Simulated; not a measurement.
# Tb2Ru2As2O2, PBE +U: a self-consistent calculation at fixed positions

Program: an electronic-structure code (development build), plane waves with its own PAW datasets. The cell matches entry 4329930 of the Crystallography Open Database, at 0.992 times its volume per atom.

## Input

Lengths are in Å, energies in eV and positions fractional. Keys for the starting density, mixing and convergence are left out.

```yaml
crystal:
  lattice:
    - [4.014253, 0.0, 0.0]
    - [0.0, 4.014253, 0.0]
    - [0.0, 0.0, 8.048669]
  atoms:
    - { symbol: Tb, position: [0.25, 0.25, 0.13338], spin: 6.0 }
    - { symbol: Tb, position: [0.75, 0.75, 0.86662], spin: -6.0 }
    - { symbol: Ru, position: [0.75, 0.25, 0.5], spin: 2.0 }
    - { symbol: Ru, position: [0.25, 0.75, 0.5], spin: -2.0 }
    - { symbol: As, position: [0.25, 0.25, 0.6664] }
    - { symbol: As, position: [0.75, 0.75, 0.3336] }
    - { symbol: O, position: [0.75, 0.25, 0.0] }
    - { symbol: O, position: [0.25, 0.75, 0.0] }
kpoints:
  mp_grid: { grid: [5, 5, 3], shift: [0.5, 0.5, 0.0] }
magnetization:
  spin_polarized: true
scf:
  occupations: { method: fermi_dirac }
hamiltonian:
  pseudopotentials: { kind: paw }
  xc: pbe
  hubbard:
    projectors: all-electron-ortho-atomic
    sites:
      - { species: Ru, l: d, u_eff: 1.91 }
      - { species: Tb, l: f, u_eff: 2.78 }
      - { species: O, l: p, u_eff: 0.0 }
    v: [{ species: [Ru, O], l: [d, p], v: 0.58, r_cut: 4.829 }]
basis:
  ecutwfc: 420
```

## Result

- Free energy: -42497.6185 eV per cell, -5312.2023 eV per atom (its zero depends on the PAW datasets)
- Energy extrapolated to zero smearing: -42497.5808 eV per cell
- Valence electrons: 112
- k-points at the start of the run: 38 (the crystal's symmetry wasn't imposed)
- Spin: collinear
- Total spin moment of the cell: about 0.0 μB

Electrons near each atom are the smooth valence density's integral over a sphere (radii in Å: Tb 1.40, Ru 1.40, As 1.40, O 0.95). The spheres may overlap, only waves up to 11 Å⁻¹ are summed, and the values aren't ionic charges. The spin moments are the program's own, from other spheres that don't overlap.

| Atom | Electrons | Spin moment, μB |
|---|---|---|
| Tb 1 | 16.80 | 5.86 |
| Tb 2 | 16.80 | -5.86 |
| Ru 3 | 15.50 | -0.01 |
| Ru 4 | 15.50 | 0.01 |
| As 5 | 14.57 | 0.01 |
| As 6 | 14.57 | -0.01 |
| O 7 | 5.74 | 0.00 |
| O 8 | 5.74 | 0.00 |

Long-wave Fourier components of the smooth valence density, as the integral over the cell of the density times exp(-iG·r), in electrons:

| h k l | d, Å | Re | Im |
|---|---|---|---|
| 0 0 1 | 8.049 | -8.97 | 0.00 |
| 0 0 2 | 4.024 | 19.7 | 0.00 |
| 0 1 2 | 2.842 | -38.7 | 0.00 |
| 0 1 -2 | 2.842 | 38.7 | 0.00 |
| 1 0 2 | 2.842 | -38.7 | 0.00 |
| 1 0 -2 | 2.842 | 38.7 | 0.00 |
| 1 1 0 | 2.838 | -14.2 | 0.00 |
| 1 -1 0 | 2.838 | 14.2 | 0.00 |
| 0 0 3 | 2.683 | -7.26 | 0.00 |
| 1 1 1 | 2.677 | -13.6 | 0.00 |
| 1 1 -1 | 2.677 | -13.6 | 0.00 |
| 1 -1 1 | 2.677 | 13.6 | 0.00 |
| 1 -1 -1 | 2.677 | 13.6 | 0.00 |
| 1 1 2 | 2.320 | 32.0 | 0.00 |

This state isn't known to be the ground state. An open f shell has many self-consistent states, and a run often ends in a higher one.
